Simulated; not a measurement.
# Cr2Te2, LDA: a self-consistent calculation at fixed positions

Program: an electronic-structure code (development build), plane waves with its own PAW datasets. The cell is a known structure type with other elements put in, at an estimated volume. It was generated, and needn't be a real material.

## Input

Lengths are in Å, energies in eV and positions fractional. Keys for the starting density, mixing and convergence are left out.

```yaml
crystal:
  lattice:
    - [2.90803807, 2.90803807, 0.0]
    - [-2.90803807, 2.90803807, 0.0]
    - [0.0, 0.0, 5.81607614]
  atoms:
    - { symbol: Cr, position: [0.0, 0.0, 0.0], spin: 4.0 }
    - { symbol: Cr, position: [0.5, 0.5, 0.5], spin: 4.0 }
    - { symbol: Te, position: [0.0, 0.0, 0.5] }
    - { symbol: Te, position: [0.5, 0.5, 0.0] }
kpoints:
  mp_grid: { grid: [5, 5, 3], shift: [0.5, 0.5, 0.5] }
magnetization:
  spin_polarized: true
scf:
  occupations: { method: fermi_dirac }
hamiltonian:
  pseudopotentials: { kind: paw }
  xc: lda
basis:
  ecutwfc: 420
```

## Result

- Free energy: -20298.9566 eV per cell, -5074.7391 eV per atom (its zero depends on the PAW datasets)
- Energy extrapolated to zero smearing: -20298.9165 eV per cell
- Valence electrons: 60
- k-points at the start of the run: 12
- Spin: collinear
- Total spin moment of the cell: about 8.0 μB

Electrons near each atom are the smooth valence density's integral over a sphere (radii in Å: Cr 1.40, Te 1.40). The spheres may overlap, only waves up to 11 Å⁻¹ are summed, and the values aren't ionic charges. The spin moments are the program's own, from other spheres that don't overlap.

| Atom | Electrons | Spin moment, μB |
|---|---|---|
| Cr 1 | 12.93 | 3.75 |
| Cr 2 | 12.93 | 3.75 |
| Te 3 | 14.17 | -0.10 |
| Te 4 | 14.17 | -0.10 |

Long-wave Fourier components of the smooth valence density, as its integral over the cell times exp(-iG·r), in electrons:

| h k l | d, Å | Re | Im |
|---|---|---|---|
| 0 1 1 | 3.358 | -0.55 | 0.00 |
| 0 1 -1 | 3.358 | -0.55 | 0.00 |
| 1 0 1 | 3.358 | -0.55 | 0.00 |
| 1 0 -1 | 3.358 | -0.55 | 0.00 |
| 0 0 2 | 2.908 | 36.6 | 0.00 |
| 1 1 0 | 2.908 | 36.6 | 0.00 |
| 1 -1 0 | 2.908 | 36.6 | 0.00 |
| 0 2 0 | 2.056 | 26.2 | 0.00 |
| 1 1 2 | 2.056 | 26.2 | 0.00 |
| 1 1 -2 | 2.056 | 26.2 | 0.00 |
| 1 -1 2 | 2.056 | 26.2 | 0.00 |
| 1 -1 -2 | 2.056 | 26.2 | 0.00 |
| 2 0 0 | 2.056 | 26.2 | 0.00 |
| 0 1 3 | 1.754 | 1.63 | 0.00 |

This state isn't known to be the ground state.
